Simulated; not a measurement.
# Br8Li2, Hartree-Fock: a self-consistent calculation at fixed positions

Program: an electronic-structure code (development build), plane waves with its own PAW datasets. The cell is a known structure type with other elements put in, at an estimated volume. It was generated, and needn't be a real material.

## Input

Lengths are in Å, energies in eV and positions fractional. Keys for the starting density, mixing and convergence are left out.

```yaml
crystal:
  lattice:
    - [-4.348021, 4.348021, 3.920807]
    - [4.348021, -4.348021, 3.920807]
    - [4.348021, 4.348021, -3.920807]
  atoms:
    - { symbol: Br, position: [0.361, 0.804, 0.557] }
    - { symbol: Br, position: [0.804, 0.747, 0.443] }
    - { symbol: Br, position: [0.747, 0.804, 0.943] }
    - { symbol: Br, position: [0.804, 0.361, 0.057] }
    - { symbol: Br, position: [0.639, 0.196, 0.443] }
    - { symbol: Br, position: [0.196, 0.639, 0.943] }
    - { symbol: Br, position: [0.253, 0.196, 0.057] }
    - { symbol: Br, position: [0.196, 0.253, 0.557] }
    - { symbol: Li, position: [0.125, 0.875, 0.25] }
    - { symbol: Li, position: [0.875, 0.125, 0.75] }
kpoints:
  mp_grid: { grid: [2, 2, 2], shift: [0, 0, 0] }
magnetization:
  spin_polarized: false
scf:
  occupations: { method: fermi_dirac }
hamiltonian:
  pseudopotentials: { kind: paw }
  xc: hf
basis:
  ecutwfc: 420
```

## Result

The hybrid ran on the mesh above. Its free energy and density were then corrected to a 3×3×3 mesh, by adding the change that a PBE run showed between the two meshes.

- Free energy: -22350.9934 eV per cell, -2235.0993 eV per atom (its zero depends on the PAW datasets)
- Valence electrons: 62
- k-points at the start of the run: 4
- Spin: not polarised

Electrons near each atom are the smooth valence density's integral over a sphere (radii in Å: Br 1.40, Li 1.40). The spheres may overlap, only waves up to 11 Å⁻¹ are summed, and the values aren't ionic charges.

| Atom | Electrons |
|---|---|
| Br 1 | 5.83 |
| Br 2 | 5.83 |
| Br 3 | 5.83 |
| Br 4 | 5.83 |
| Br 5 | 5.83 |
| Br 6 | 5.83 |
| Br 7 | 5.83 |
| Br 8 | 5.83 |
| Li 9 | 2.45 |
| Li 10 | 2.45 |

Long-wave Fourier components of the smooth valence density, as its integral over the cell times exp(-iG·r), in electrons:

| h k l | d, Å | Re | Im |
|---|---|---|---|
| 0 1 0 | 5.824 | 3.49 | 0.00 |
| 0 1 -1 | 5.824 | -3.49 | 0.00 |
| 1 0 0 | 5.824 | 3.49 | 0.00 |
| 1 0 -1 | 5.824 | 3.49 | 0.00 |
| 1 -1 1 | 4.348 | -8.33 | 0.00 |
| 1 -1 -1 | 4.348 | 8.33 | 0.00 |
| 0 1 1 | 3.484 | -5.36 | 0.00 |
| 0 1 -2 | 3.484 | 5.36 | 0.00 |
| 1 0 1 | 3.484 | 5.36 | 0.00 |
| 1 0 -2 | 3.484 | 5.36 | 0.00 |
| 1 -2 0 | 3.484 | 5.36 | 0.00 |
| 1 -2 1 | 3.484 | 5.36 | 0.00 |
| 2 -1 0 | 3.484 | 5.36 | 0.00 |
| 2 -1 -1 | 3.484 | -5.36 | 0.00 |

This state isn't known to be the ground state.
